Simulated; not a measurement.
# Zn4Br4Ag4C4, r2SCAN: a self-consistent calculation at fixed positions

Program: an electronic-structure code (development build), plane waves with its own PAW datasets. The cell is a known structure type with other elements put in, then strained and with its atoms displaced. It was generated, and needn't be a real material.

## Input

Lengths are in Å, energies in eV and positions fractional. Keys for the starting density, mixing and convergence are left out.

```yaml
crystal:
  lattice:
    - [8.888272, -0.083707, 0.016606]
    - [-0.040439, 4.35885, 0.017278]
    - [0.016224, 0.034941, 8.942382]
  atoms:
    - { symbol: Zn, position: [0.227455, 0.461902, 0.745809] }
    - { symbol: Zn, position: [0.745397, 0.491311, 0.226185] }
    - { symbol: Br, position: [0.243729, 0.037925, 0.977401] }
    - { symbol: Br, position: [0.749517, 0.038611, 0.021376] }
    - { symbol: Br, position: [0.254442, 0.975775, 0.48569] }
    - { symbol: Br, position: [0.751305, 0.025858, 0.504197] }
    - { symbol: Ag, position: [0.075054, 0.028303, 0.190982] }
    - { symbol: Ag, position: [0.451893, 0.970276, 0.223406] }
    - { symbol: Ag, position: [0.595035, 0.947525, 0.784247] }
    - { symbol: Ag, position: [0.916264, 0.02416, 0.806708] }
    - { symbol: C, position: [0.990738, 0.480701, 0.752119] }
    - { symbol: C, position: [0.474364, 0.443415, 0.74003] }
    - { symbol: C, position: [0.506286, 0.490342, 0.261535] }
    - { symbol: C, position: [0.006733, 0.516546, 0.257898] }
    - { symbol: Zn, position: [0.993623, 0.527193, 0.483041] }
    - { symbol: Zn, position: [0.511014, 0.548009, 0.482799] }
kpoints:
  mp_grid: { grid: [2, 4, 2], shift: [0.5, 0.0, 0.0] }
magnetization:
  spin_polarized: false
scf:
  occupations: { method: fermi_dirac }
  lower_state_search: "off"
hamiltonian:
  pseudopotentials: { kind: paw }
  xc: r2scan
basis:
  ecutwfc: 500
```

## Result

- Free energy: -55879.6504 eV per cell, -3492.4781 eV per atom (its zero depends on the PAW datasets)
- Energy extrapolated to zero smearing: -55879.3980 eV per cell
- Valence electrons: 168
- k-points at the start of the run: 8
- Spin: not polarised

Electrons near each atom are the smooth valence density's integral over a sphere (radii in Å: Zn 1.40, Br 1.40, Ag 1.40, C 1.06). The spheres may overlap, only waves up to 11 Å⁻¹ are summed, and the values aren't ionic charges.

| Atom | Electrons |
|---|---|
| Zn 1 | 11.13 |
| Zn 2 | 11.07 |
| Br 3 | 6.12 |
| Br 4 | 6.18 |
| Br 5 | 6.03 |
| Br 6 | 6.05 |
| Ag 7 | 17.99 |
| Ag 8 | 17.94 |
| Ag 9 | 17.92 |
| Ag 10 | 18.07 |
| C 11 | 3.33 |
| C 12 | 3.22 |
| C 13 | 3.46 |
| C 14 | 3.34 |
| Zn 15 | 11.10 |
| Zn 16 | 11.16 |

Long-wave Fourier components of the smooth valence density, as its integral over the cell times exp(-iG·r), in electrons:

| h k l | d, Å | Re | Im |
|---|---|---|---|
| 0 0 1 | 8.942 | -2.33 | -2.75 |
| 1 0 0 | 8.887 | 0.96 | 6.52 |
| 1 0 1 | 6.316 | -1.42 | 5.97 |
| 1 0 -1 | 6.292 | 12.4 | -1.81 |
| 0 0 2 | 4.471 | -46.2 | 2.97 |
| 2 0 0 | 4.444 | 29.2 | -7.83 |
| 0 1 0 | 4.358 | 27.0 | 0.93 |
| 1 0 2 | 4.000 | -4.98 | -3.16 |
| 1 0 -2 | 3.988 | 13.0 | -1.72 |
| 2 0 1 | 3.985 | -12.5 | -11.3 |
| 2 0 -1 | 3.973 | -10.3 | 8.16 |
| 1 -1 0 | 3.942 | 1.38 | 14.4 |
| 0 1 1 | 3.930 | 34.5 | -4.90 |
| 0 1 -1 | 3.905 | 31.4 | -8.17 |

This state isn't known to be the ground state.
